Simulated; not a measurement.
# KGd2F7, r2SCAN: a self-consistent calculation at fixed positions

Program: an electronic-structure code (development build), plane waves with its own PAW datasets. The cell is a known structure type with other elements put in, at an estimated volume. It was generated, and needn't be a real material.

## Input

Lengths are in Å, energies in eV and positions fractional. Keys for the starting density, mixing and convergence are left out.

```yaml
crystal:
  lattice:
    - [6.621741, 0.0, 0.0]
    - [0.0, 4.277555, 0.0]
    - [-2.855281, 0.0, 5.869786]
  atoms:
    - { symbol: K, position: [0.5, 0.5, 0.0] }
    - { symbol: Gd, position: [0.1922, 0.0, 0.3088] }
    - { symbol: Gd, position: [0.8078, 0.0, 0.6912] }
    - { symbol: F, position: [0.543, 0.0, 0.329] }
    - { symbol: F, position: [0.457, 0.0, 0.671] }
    - { symbol: F, position: [0.1674, 0.0, 0.9546] }
    - { symbol: F, position: [0.8326, 0.0, 0.0454] }
    - { symbol: F, position: [0.2112, 0.5, 0.2932] }
    - { symbol: F, position: [0.7888, 0.5, 0.7068] }
    - { symbol: F, position: [0.0, 0.8928, 0.5] }
kpoints:
  mp_grid: { grid: [3, 4, 3], shift: [0.0, 0.5, 0.5] }
magnetization:
  spin_polarized: false
scf:
  occupations: { method: methfessel_paxton, width: 0.0204 }
hamiltonian:
  pseudopotentials: { kind: paw }
  xc: r2scan
basis:
  ecutwfc: 500
```

## Result

- Free energy: -25905.4185 eV per cell, -2590.5419 eV per atom (its zero depends on the PAW datasets)
- Energy extrapolated to zero smearing: -25905.4189 eV per cell
- Valence electrons: 94
- k-points at the start of the run: 18 (the crystal's symmetry wasn't imposed)
- Spin: not polarised

Electrons near each atom are the smooth valence density's integral over a sphere (radii in Å: K 1.40, Gd 1.40, F 0.96). The spheres may overlap, only waves up to 11 Å⁻¹ are summed, and the values aren't ionic charges.

| Atom | Electrons |
|---|---|
| K 1 | 7.78 |
| Gd 2 | 15.93 |
| Gd 3 | 15.93 |
| F 4 | 6.76 |
| F 5 | 6.76 |
| F 6 | 6.77 |
| F 7 | 6.77 |
| F 8 | 6.79 |
| F 9 | 6.79 |
| F 10 | 6.78 |

Long-wave Fourier components of the smooth valence density, as its integral over the cell times exp(-iG·r), in electrons:

| h k l | d, Å | Re | Im |
|---|---|---|---|
| 1 0 0 | 5.955 | 6.87 | 0.00 |
| 0 0 1 | 5.870 | -7.17 | 0.00 |
| 1 0 -1 | 5.573 | 25.5 | 0.00 |
| 0 1 0 | 4.278 | 37.7 | 4.00 |
| 1 0 1 | 3.487 | -30.0 | 0.00 |
| 1 1 0 | 3.474 | 10.2 | 3.75 |
| 1 -1 0 | 3.474 | 10.2 | -3.75 |
| 0 1 1 | 3.457 | -9.77 | -3.74 |
| 0 1 -1 | 3.457 | -9.77 | -3.74 |
| 1 1 -1 | 3.393 | 13.2 | -3.74 |
| 1 -1 -1 | 3.393 | 13.2 | 3.74 |
| 2 0 -1 | 3.301 | 19.7 | 0.00 |
| 1 0 -2 | 3.257 | -19.6 | 0.00 |
| 2 0 0 | 2.977 | -10.8 | 0.00 |

This state isn't known to be the ground state.
